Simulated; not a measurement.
# Ho2Cu2As4, r2SCAN: a self-consistent calculation at fixed positions

Program: an electronic-structure code (development build), plane waves with its own PAW datasets. The cell matches entry 1536168 of the Crystallography Open Database, at 1.003 times its volume per atom.

## Input

Lengths are in Å, energies in eV and positions fractional. Keys for the starting density, mixing and convergence are left out.

```yaml
crystal:
  lattice:
    - [3.87128888, 0.0, 0.0]
    - [0.0, 3.87128888, 0.0]
    - [0.0, 0.0, 9.81233613]
  atoms:
    - { symbol: Ho, position: [0.25, 0.25, 0.23713] }
    - { symbol: Ho, position: [0.75, 0.75, 0.76287] }
    - { symbol: Cu, position: [0.75, 0.25, 0.5] }
    - { symbol: Cu, position: [0.25, 0.75, 0.5] }
    - { symbol: As, position: [0.75, 0.25, 0.0] }
    - { symbol: As, position: [0.25, 0.75, 0.0] }
    - { symbol: As, position: [0.75, 0.75, 0.33768] }
    - { symbol: As, position: [0.25, 0.25, 0.66232] }
kpoints:
  mp_grid: { grid: [5, 5, 2], shift: [0.5, 0.5, 0.0] }
magnetization:
  spin_polarized: false
scf:
  occupations: { method: methfessel_paxton, width: 0.0274 }
hamiltonian:
  pseudopotentials: { kind: paw }
  xc: r2scan
basis:
  ecutwfc: 500
```

## Result

- Free energy: -55383.0621 eV per cell, -6922.8828 eV per atom (its zero depends on the PAW datasets)
- Energy extrapolated to zero smearing: -55383.0616 eV per cell
- Valence electrons: 140
- k-points at the start of the run: 26 (the crystal's symmetry wasn't imposed)
- Spin: not polarised

Electrons near each atom are the smooth valence density's integral over a sphere (radii in Å: Ho 1.40, Cu 1.40, As 1.40). The spheres may overlap, only waves up to 11 Å⁻¹ are summed, and the values aren't ionic charges.

| Atom | Electrons |
|---|---|
| Ho 1 | 18.93 |
| Ho 2 | 18.93 |
| Cu 3 | 18.71 |
| Cu 4 | 18.71 |
| As 5 | 14.09 |
| As 6 | 14.09 |
| As 7 | 14.36 |
| As 8 | 14.36 |

Long-wave Fourier components of the smooth valence density, as the integral over the cell of the density times exp(-iG·r), in electrons:

| h k l | d, Å | Re | Im |
|---|---|---|---|
| 0 0 1 | 9.812 | -20.0 | 0.00 |
| 0 0 2 | 4.906 | 13.7 | 0.00 |
| 0 1 1 | 3.601 | -10.9 | 0.00 |
| 0 1 -1 | 3.601 | 10.9 | 0.00 |
| 1 0 1 | 3.601 | -10.9 | 0.00 |
| 1 0 -1 | 3.601 | 10.9 | 0.00 |
| 0 0 3 | 3.271 | 5.16 | 0.00 |
| 0 1 2 | 3.039 | -22.6 | 0.00 |
| 0 1 -2 | 3.039 | 22.6 | 0.00 |
| 1 0 2 | 3.039 | -22.6 | 0.00 |
| 1 0 -2 | 3.039 | 22.6 | 0.00 |
| 1 1 0 | 2.737 | 2.67 | 0.00 |
| 1 -1 0 | 2.737 | -2.67 | 0.00 |
| 1 1 1 | 2.637 | -1.36 | 0.00 |

This state isn't known to be the ground state. Spin polarisation was switched off, and a magnetic state may lie much lower.
